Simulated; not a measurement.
# Te2Cd2Ca, a composed functional: a self-consistent calculation at fixed positions

Program: an electronic-structure code (development build), plane waves with its own PAW datasets. The cell is a known structure type with other elements put in, at an estimated volume. It was generated, and needn't be a real material.

## Input

Lengths are in Å, energies in eV and positions fractional. Keys for the starting density, mixing and convergence are left out.

```yaml
crystal:
  lattice:
    - [4.749276, 0.0, 0.0]
    - [-2.374638, 4.112997, 0.0]
    - [0.0, 0.0, 7.770166]
  atoms:
    - { symbol: Te, position: [0.3333, 0.6667, 0.2382] }
    - { symbol: Te, position: [0.6667, 0.3333, 0.7618] }
    - { symbol: Cd, position: [0.3333, 0.6667, 0.6331] }
    - { symbol: Cd, position: [0.6667, 0.3333, 0.3669] }
    - { symbol: Ca, position: [0.0, 0.0, 0.0] }
kpoints:
  mp_grid: { grid: [5, 5, 3], shift: [0.0, 0.0, 0.5] }
magnetization:
  spin_polarized: false
scf:
  occupations: { method: fermi_dirac }
  lower_state_search: "off"
hamiltonian:
  pseudopotentials: { kind: paw }
  xc: { exchange: r2scan, correlation: pbe }
basis:
  ecutwfc: 500
```

## Result

- Free energy: -32348.5313 eV per cell, -6469.7063 eV per atom (its zero depends on the PAW datasets)
- Energy extrapolated to zero smearing: -32348.4586 eV per cell
- Valence electrons: 82
- k-points at the start of the run: 24
- Spin: not polarised

Electrons near each atom are the smooth valence density's integral over a sphere (radii in Å: Te 1.40, Cd 1.40, Ca 1.40). The spheres may overlap, only waves up to 11 Å⁻¹ are summed, and the values aren't ionic charges.

| Atom | Electrons |
|---|---|
| Te 1 | 14.18 |
| Te 2 | 14.18 |
| Cd 3 | 18.70 |
| Cd 4 | 18.70 |
| Ca 5 | 8.32 |

Long-wave Fourier components of the smooth valence density, as its integral over the cell times exp(-iG·r), in electrons:

| h k l | d, Å | Re | Im |
|---|---|---|---|
| 0 0 1 | 7.770 | -14.0 | 0.00 |
| 0 1 0 | 4.113 | -20.8 | 0.00 |
| 1 0 0 | 4.113 | -20.8 | 0.00 |
| 1 -1 0 | 4.113 | -20.8 | 0.00 |
| 0 0 2 | 3.885 | -19.1 | 0.00 |
| 0 1 1 | 3.635 | 15.1 | 0.00 |
| 0 1 -1 | 3.635 | 16.1 | 0.00 |
| 1 0 1 | 3.635 | 16.1 | 0.00 |
| 1 0 -1 | 3.635 | 15.1 | 0.00 |
| 1 -1 1 | 3.635 | 15.2 | 0.00 |
| 1 -1 -1 | 3.635 | 16.1 | 0.00 |
| 0 1 2 | 2.824 | 39.9 | 0.00 |
| 0 1 -2 | 2.824 | -9.17 | 0.00 |
| 1 0 2 | 2.824 | -9.17 | 0.00 |

This state isn't known to be the ground state.
